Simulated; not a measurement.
# AuCrS2, a composed functional: a self-consistent calculation at fixed positions

Program: an electronic-structure code (development build), plane waves with its own PAW datasets. The cell is strained, with displaced atoms. It was generated, and needn't be a real material.

## Input

Lengths are in Å, energies in eV and positions fractional. Keys for the starting density, mixing and convergence are left out.

```yaml
crystal:
  lattice:
    - [1.729202, 2.864604, 0.015944]
    - [-1.763919, 2.884648, 0.065504]
    - [-1.854166, 1.064838, 7.286027]
  atoms:
    - { symbol: Au, position: [0.827343, 0.352101, 0.500633] }
    - { symbol: Cr, position: [0.33573, 0.343646, 0.996718], spin: 3.0 }
    - { symbol: S, position: [0.937588, 0.11341, 0.818464] }
    - { symbol: S, position: [0.729642, 0.542908, 0.181705] }
kpoints:
  mp_grid: { grid: [6, 6, 3], shift: [0, 0, 0] }
magnetization:
  spin_polarized: true
scf:
  occupations: { method: fermi_dirac }
hamiltonian:
  pseudopotentials: { kind: paw }
  xc: { preset: r2scan0, exx: 0.236 }
basis:
  ecutwfc: 500
```

## Result

- Free energy: -18356.1988 eV per cell, -4589.0497 eV per atom (its zero depends on the PAW datasets)
- Energy extrapolated to zero smearing: -18356.1988 eV per cell
- Valence electrons: 45
- k-points at the start of the run: 56
- Spin: collinear
- Total spin moment of the cell: about 3.0 μB

Electrons near each atom are the smooth valence density's integral over a sphere (radii in Å: Au 1.40, Cr 1.40, S 1.32). The spheres may overlap, only waves up to 11 Å⁻¹ are summed, and the values aren't ionic charges. The spin moments are the program's own, from other spheres that don't overlap.

| Atom | Electrons | Spin moment, μB |
|---|---|---|
| Au 1 | 17.92 | -0.01 |
| Cr 2 | 13.54 | 2.75 |
| S 3 | 5.65 | -0.06 |
| S 4 | 5.62 | -0.06 |

Long-wave Fourier components of the smooth valence density, as its integral over the cell times exp(-iG·r), in electrons:

| h k l | d, Å | Re | Im |
|---|---|---|---|
| 0 0 1 | 7.243 | -0.18 | 0.33 |
| 0 0 2 | 3.622 | 19.4 | 0.32 |
| 0 1 1 | 2.987 | 3.97 | 5.13 |
| 1 0 0 | 2.938 | 2.66 | 5.73 |
| 1 0 -1 | 2.872 | -10.6 | -18.6 |
| 0 1 0 | 2.863 | -12.2 | -17.4 |
| 1 1 0 | 2.839 | 2.83 | -5.01 |
| 1 1 1 | 2.797 | -9.28 | 18.9 |
| 0 1 2 | 2.669 | -9.05 | -12.4 |
| 1 0 1 | 2.595 | -7.20 | -13.2 |
| 1 1 -1 | 2.512 | -5.87 | 13.5 |
| 1 0 -2 | 2.463 | -1.69 | -1.13 |
| 1 1 2 | 2.428 | -1.44 | 1.26 |
| 0 1 -1 | 2.425 | -0.47 | -1.78 |

This state isn't known to be the ground state. A hybrid can settle in a wrong state on a partly filled d or f shell, so these values are doubtful.
